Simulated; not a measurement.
# Ga4Sc2, PBE0: a self-consistent calculation at fixed positions

Program: an electronic-structure code (development build), plane waves with its own PAW datasets. The cell matches entry 1523235 of the Crystallography Open Database, at 1.035 times its volume per atom.

## Input

Lengths are in Å, energies in eV and positions fractional. Keys for the starting density, mixing and convergence are left out.

```yaml
crystal:
  lattice:
    - [-2.094045, 3.345414, 4.002964]
    - [4.18809, 0.0, 0.0]
    - [2.094045, 3.345414, -4.002964]
  atoms:
    - { symbol: Ga, position: [0.202, 0.159, 0.884] }
    - { symbol: Ga, position: [0.616, 0.159, 0.298] }
    - { symbol: Ga, position: [0.798, 0.841, 0.116] }
    - { symbol: Ga, position: [0.384, 0.841, 0.702] }
    - { symbol: Sc, position: [0.807, 0.557, 0.693] }
    - { symbol: Sc, position: [0.193, 0.443, 0.307] }
kpoints:
  mp_grid: { grid: [2, 3, 2], shift: [0, 0, 0] }
magnetization:
  spin_polarized: false
scf:
  occupations: { method: gaussian, width: 0.1294 }
hamiltonian:
  pseudopotentials: { kind: paw }
  xc: pbe0
basis:
  ecutwfc: 420
```

## Result

The hybrid ran on the mesh above. Its free energy and density were then corrected to a 4×5×4 mesh, by adding the change that a PBE run showed between the two meshes.

- Free energy: -19409.8876 eV per cell, -3234.9813 eV per atom (its zero depends on the PAW datasets)
- Valence electrons: 74
- k-points at the start of the run: 6
- Spin: not polarised

Electrons near each atom are the smooth valence density's integral over a sphere (radii in Å: Ga 1.40, Sc 1.40). The spheres may overlap, only waves up to 11 Å⁻¹ are summed, and the values aren't ionic charges.

| Atom | Electrons |
|---|---|
| Ga 1 | 12.20 |
| Ga 2 | 12.20 |
| Ga 3 | 12.20 |
| Ga 4 | 12.20 |
| Sc 5 | 9.39 |
| Sc 6 | 9.39 |

Long-wave Fourier components of the smooth valence density, as its integral over the cell times exp(-iG·r), in electrons:

| h k l | d, Å | Re | Im |
|---|---|---|---|
| 0 0 1 | 5.134 | 3.92 | 0.00 |
| 1 0 0 | 5.134 | -3.92 | 0.00 |
| 1 0 -1 | 4.003 | -5.64 | 0.00 |
| 0 1 0 | 3.711 | 8.12 | 0.00 |
| 1 -1 -1 | 3.711 | 8.12 | 0.00 |
| 1 0 1 | 3.345 | 19.4 | 0.00 |
| 1 -1 -2 | 2.656 | 15.6 | 0.00 |
| 0 1 -1 | 2.656 | 15.6 | 0.00 |
| 1 1 0 | 2.656 | -15.6 | 0.00 |
| 2 -1 -1 | 2.656 | -15.6 | 0.00 |
| 0 0 2 | 2.567 | -19.9 | 0.00 |
| 2 0 0 | 2.567 | -19.9 | 0.00 |
| 0 1 2 | 2.485 | 24.7 | 0.00 |
| 1 1 1 | 2.485 | 24.7 | 0.00 |

This state isn't known to be the ground state.
